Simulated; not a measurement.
# O8TaRb3, PBE: a self-consistent calculation at fixed positions

Program: an electronic-structure code (development build), plane waves with its own PAW datasets. The cell is a slab in vacuum. It was generated, and needn't be a real material.

## Input

Lengths are in Å, energies in eV and positions fractional. Keys for the starting density, mixing and convergence are left out.

```yaml
crystal:
  lattice:
    - [6.618371, 0.0, 0.0]
    - [-2.233351, -5.831446, 0.0]
    - [0.0, 0.0, 21.60730631]
  atoms:
    - { symbol: O, position: [0.990444, 0.36426, 0.60661455] }
    - { symbol: O, position: [0.428567, 0.291822, 0.51230724] }
    - { symbol: O, position: [0.822836, 0.964093, 0.54571975] }
    - { symbol: O, position: [0.837942, 0.431504, 0.43242332] }
    - { symbol: Ta, position: [0.791274, 0.26329, 0.52970867] }
    - { symbol: Rb, position: [0.458111, 0.546034, 0.39338545] }
    - { symbol: O, position: [0.935057, 0.537614, 0.58824131] }
    - { symbol: O, position: [0.446205, 0.19425, 0.56745691] }
    - { symbol: O, position: [0.675875, 0.943537, 0.48114596] }
    - { symbol: O, position: [0.038615, 0.415034, 0.45357044] }
    - { symbol: Rb, position: [0.416868, 0.628643, 0.58148966] }
    - { symbol: Rb, position: [0.112427, 0.887221, 0.46627682] }
kpoints:
  mp_grid: { grid: [3, 3, 1], shift: [0.0, 0.0, 0.0] }
magnetization:
  spin_polarized: false
scf:
  occupations: { method: fermi_dirac }
  lower_state_search: "off"
hamiltonian:
  pseudopotentials: { kind: paw }
  xc: pbe
efield:
  axis: 3
  dipole_correction: true
basis:
  ecutwfc: 420
```

## Result

- Free energy: -24266.4007 eV per cell, -2022.2001 eV per atom (its zero depends on the PAW datasets)
- Energy extrapolated to zero smearing: -24266.3610 eV per cell
- Valence electrons: 88
- k-points at the start of the run: 5
- Spin: not polarised

Electrons near each atom are the smooth valence density's integral over a sphere (radii in Å: O 0.95, Ta 1.40, Rb 1.40). The spheres may overlap, only waves up to 11 Å⁻¹ are summed, and the values aren't ionic charges.

| Atom | Electrons |
|---|---|
| O 1 | 5.88 |
| O 2 | 5.79 |
| O 3 | 5.53 |
| O 4 | 5.66 |
| Ta 5 | 11.24 |
| Rb 6 | 7.43 |
| O 7 | 5.90 |
| O 8 | 5.76 |
| O 9 | 5.49 |
| O 10 | 5.67 |
| Rb 11 | 7.49 |
| Rb 12 | 7.48 |

Long-wave Fourier components of the smooth valence density, as the integral over the cell of the density times exp(-iG·r), in electrons:

| h k l | d, Å | Re | Im |
|---|---|---|---|
| 0 0 1 | 21.607 | -79.8 | 6.09 |
| 0 0 2 | 10.804 | 58.4 | -10.6 |
| 0 0 3 | 7.202 | -31.6 | 12.1 |
| 1 0 0 | 6.181 | 4.00 | 12.0 |
| 1 0 1 | 5.942 | -5.73 | -9.45 |
| 1 0 -1 | 5.942 | -2.16 | -14.2 |
| 0 1 0 | 5.831 | -14.9 | -14.4 |
| 0 1 1 | 5.630 | 15.2 | 14.3 |
| 0 1 -1 | 5.630 | 6.90 | 13.2 |
| 0 0 4 | 5.402 | 7.61 | -10.4 |
| 1 0 2 | 5.365 | 6.78 | 9.07 |
| 1 0 -2 | 5.365 | 0.38 | 13.2 |
| 1 -1 0 | 5.290 | -11.7 | 6.51 |
| 1 -1 1 | 5.138 | 9.52 | -10.0 |

This state isn't known to be the ground state.
